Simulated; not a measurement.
# RbCd4P3, PBE: a self-consistent calculation at fixed positions

Program: an electronic-structure code (development build), plane waves with its own PAW datasets. The cell is a known structure type with other elements put in, at an estimated volume. It was generated, and needn't be a real material.

## Input

Lengths are in Å, energies in eV and positions fractional. Keys for the starting density, mixing and convergence are left out.

```yaml
crystal:
  lattice:
    - [4.461635, 0.0, 0.0]
    - [-2.230817, 3.863892, 0.0]
    - [-2.230817, 1.287964, 12.278]
  atoms:
    - { symbol: Rb, position: [0.5, 0.5, 0.5] }
    - { symbol: Cd, position: [0.08647, 0.91353, 0.25941] }
    - { symbol: Cd, position: [0.91353, 0.08647, 0.74059] }
    - { symbol: Cd, position: [0.30242, 0.69758, 0.90726] }
    - { symbol: Cd, position: [0.69758, 0.30242, 0.09274] }
    - { symbol: P, position: [0.231, 0.769, 0.693] }
    - { symbol: P, position: [0.769, 0.231, 0.307] }
    - { symbol: P, position: [0.0, 0.0, 0.0] }
kpoints:
  mp_grid: { grid: [5, 5, 2], shift: [0.0, 0.0, 0.0] }
magnetization:
  spin_polarized: false
scf:
  occupations: { method: fermi_dirac }
  lower_state_search: "off"
hamiltonian:
  pseudopotentials: { kind: paw }
  xc: pbe
basis:
  ecutwfc: 420
```

## Result

- Free energy: -38553.7763 eV per cell, -4819.2220 eV per atom (its zero depends on the PAW datasets)
- Energy extrapolated to zero smearing: -38553.7659 eV per cell
- Valence electrons: 104
- k-points at the start of the run: 18
- Spin: not polarised

Electrons near each atom are the smooth valence density's integral over a sphere (radii in Å: Rb 1.40, Cd 1.40, P 1.39). The spheres may overlap, only waves up to 11 Å⁻¹ are summed, and the values aren't ionic charges.

| Atom | Electrons |
|---|---|
| Rb 1 | 7.47 |
| Cd 2 | 18.72 |
| Cd 3 | 18.72 |
| Cd 4 | 18.66 |
| Cd 5 | 18.66 |
| P 6 | 4.42 |
| P 7 | 4.42 |
| P 8 | 4.34 |

Long-wave Fourier components of the smooth valence density, as its integral over the cell times exp(-iG·r), in electrons:

| h k l | d, Å | Re | Im |
|---|---|---|---|
| 0 0 1 | 12.278 | 23.1 | 0.00 |
| 0 0 2 | 6.139 | -16.5 | 0.00 |
| 0 0 3 | 4.093 | 2.66 | 0.00 |
| 1 -1 -1 | 3.843 | 14.4 | 0.00 |
| 0 1 0 | 3.843 | 14.4 | 0.00 |
| 1 0 0 | 3.843 | 14.4 | 0.00 |
| 0 1 1 | 3.782 | -7.19 | 0.00 |
| 1 0 -1 | 3.782 | -7.19 | 0.00 |
| 1 -1 0 | 3.782 | -7.19 | 0.00 |
| 0 1 -1 | 3.563 | 2.58 | 0.00 |
| 1 0 1 | 3.563 | 2.58 | 0.00 |
| 1 -1 -2 | 3.563 | 2.58 | 0.00 |
| 0 1 2 | 3.422 | -55.4 | 0.00 |
| 1 0 -2 | 3.422 | -55.4 | 0.00 |

This state isn't known to be the ground state.
